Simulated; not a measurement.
# Pr2S4Rb2, PBE: a self-consistent calculation at fixed positions

Program: an electronic-structure code (development build), plane waves with its own PAW datasets. The cell is a known structure type with other elements put in, at an estimated volume. It was generated, and needn't be a real material.

## Input

Lengths are in Å, energies in eV and positions fractional. Keys for the starting density, mixing and convergence are left out.

```yaml
crystal:
  lattice:
    - [4.06046252, -2.34430719, 7.66573203]
    - [-2.03023176, 3.51646525, 0.0]
    - [4.06046252, 2.34430719, -7.66573203]
  atoms:
    - { symbol: Pr, position: [0.0, 0.0, 0.5] }
    - { symbol: Pr, position: [0.5, 0.0, 0.0] }
    - { symbol: S, position: [0.4622, 0.4622, 0.7689] }
    - { symbol: S, position: [0.9622, 0.4622, 0.2689] }
    - { symbol: S, position: [0.0378, 0.5378, 0.7311] }
    - { symbol: S, position: [0.5378, 0.5378, 0.2311] }
    - { symbol: Rb, position: [0.0, 0.0, 0.0] }
    - { symbol: Rb, position: [0.5, 0.0, 0.5] }
kpoints:
  mp_grid: { grid: [3, 5, 3], shift: [0.5, 0.5, 0.0] }
magnetization:
  spin_polarized: true
scf:
  occupations: { method: fermi_dirac }
hamiltonian:
  pseudopotentials: { kind: paw }
  xc: pbe
basis:
  ecutwfc: 420
```

## Result

- Free energy: -24026.4539 eV per cell, -3003.3067 eV per atom (its zero depends on the PAW datasets)
- Energy extrapolated to zero smearing: -24026.2938 eV per cell
- Valence electrons: 68
- k-points at the start of the run: 23
- Spin: collinear
- Total spin moment of the cell: about 4.0 μB

Electrons near each atom are the smooth valence density's integral over a sphere (radii in Å: Pr 1.40, S 1.32, Rb 1.40). The spheres may overlap, only waves up to 11 Å⁻¹ are summed, and the values aren't ionic charges. The spin moments are the program's own, from other spheres that don't overlap.

| Atom | Electrons | Spin moment, μB |
|---|---|---|
| Pr 1 | 10.47 | 1.96 |
| Pr 2 | 10.47 | 1.96 |
| S 3 | 5.42 | -0.04 |
| S 4 | 5.42 | -0.04 |
| S 5 | 5.42 | -0.04 |
| S 6 | 5.42 | -0.04 |
| Rb 7 | 7.48 | 0.00 |
| Rb 8 | 7.48 | 0.00 |

Long-wave Fourier components of the smooth valence density, as its integral over the cell times exp(-iG·r), in electrons:

| h k l | d, Å | Re | Im |
|---|---|---|---|
| 1 0 -1 | 7.666 | -14.4 | 0.00 |
| 2 0 -2 | 3.833 | 14.2 | 0.00 |
| 1 -1 -1 | 3.476 | -1.91 | 0.00 |
| 1 -1 1 | 3.476 | -1.91 | 0.00 |
| 1 0 1 | 3.476 | -1.91 | 0.00 |
| 2 -1 0 | 3.363 | 10.0 | 0.00 |
| 0 1 0 | 3.363 | 10.0 | 0.00 |
| 0 0 2 | 3.363 | 10.0 | 0.00 |
| 2 -1 -2 | 3.000 | 29.3 | 0.00 |
| 0 1 -2 | 3.000 | 29.3 | 0.00 |
| 2 0 0 | 3.000 | 29.3 | 0.00 |
| 3 -1 -1 | 2.794 | 2.65 | 0.00 |
| 1 1 -1 | 2.794 | 2.65 | 0.00 |
| 1 0 -3 | 2.794 | 2.65 | 0.00 |

This state isn't known to be the ground state. An open f shell has many self-consistent states, and a run often ends in a higher one.
